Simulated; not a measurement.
# LaSi2Pd2, r2SCANh: a self-consistent calculation at fixed positions

Program: an electronic-structure code (development build), plane waves with its own PAW datasets. The cell is a known structure type with other elements put in, at an estimated volume. It was generated, and needn't be a real material.

## Input

Lengths are in Å, energies in eV and positions fractional. Keys for the starting density, mixing and convergence are left out.

```yaml
crystal:
  lattice:
    - [0.0, 4.262896, 0.0]
    - [4.262896, 0.0, 0.0]
    - [2.131448, 2.131448, -5.003029]
  atoms:
    - { symbol: La, position: [0.0, 0.0, 0.0] }
    - { symbol: Si, position: [0.39, 0.39, 0.22] }
    - { symbol: Si, position: [0.61, 0.61, 0.78] }
    - { symbol: Pd, position: [0.75, 0.25, 0.5] }
    - { symbol: Pd, position: [0.25, 0.75, 0.5] }
kpoints:
  mp_grid: { grid: [3, 3, 2], shift: [0, 0, 0] }
magnetization:
  spin_polarized: false
scf:
  occupations: { method: fermi_dirac }
hamiltonian:
  pseudopotentials: { kind: paw }
  xc: r2scanh
basis:
  ecutwfc: 500
```

## Result

The hybrid ran on the mesh above. Its free energy and density were then corrected to a 5×5×4 mesh, by adding the change that an r2SCAN run showed between the two meshes.

- Free energy: -21517.9463 eV per cell, -4303.5893 eV per atom (its zero depends on the PAW datasets)
- Valence electrons: 55
- k-points at the start of the run: 8
- Spin: not polarised

Electrons near each atom are the smooth valence density's integral over a sphere (radii in Å: La 1.40, Si 1.40, Pd 1.40). The spheres may overlap, only waves up to 11 Å⁻¹ are summed, and the values aren't ionic charges.

| Atom | Electrons |
|---|---|
| La 1 | 8.19 |
| Si 2 | 3.64 |
| Si 3 | 3.64 |
| Pd 4 | 17.47 |
| Pd 5 | 17.47 |

Long-wave Fourier components of the smooth valence density, as its integral over the cell times exp(-iG·r), in electrons:

| h k l | d, Å | Re | Im |
|---|---|---|---|
| 0 0 1 | 5.003 | -22.2 | 0.00 |
| 0 1 0 | 3.922 | 2.81 | 0.00 |
| 0 1 1 | 3.922 | 2.81 | 0.00 |
| 1 0 0 | 3.922 | 2.81 | 0.00 |
| 1 0 1 | 3.922 | 2.81 | 0.00 |
| 1 1 1 | 3.014 | -17.3 | 0.00 |
| 1 -1 0 | 3.014 | -17.4 | 0.00 |
| 0 1 2 | 2.627 | 3.60 | 0.00 |
| 0 1 -1 | 2.627 | 3.60 | 0.00 |
| 1 0 2 | 2.627 | 3.60 | 0.00 |
| 1 0 -1 | 2.627 | 3.60 | 0.00 |
| 1 1 0 | 2.582 | 23.6 | 0.00 |
| 1 1 2 | 2.582 | 23.6 | 0.00 |
| 1 -1 1 | 2.582 | 23.6 | 0.00 |

This state isn't known to be the ground state.
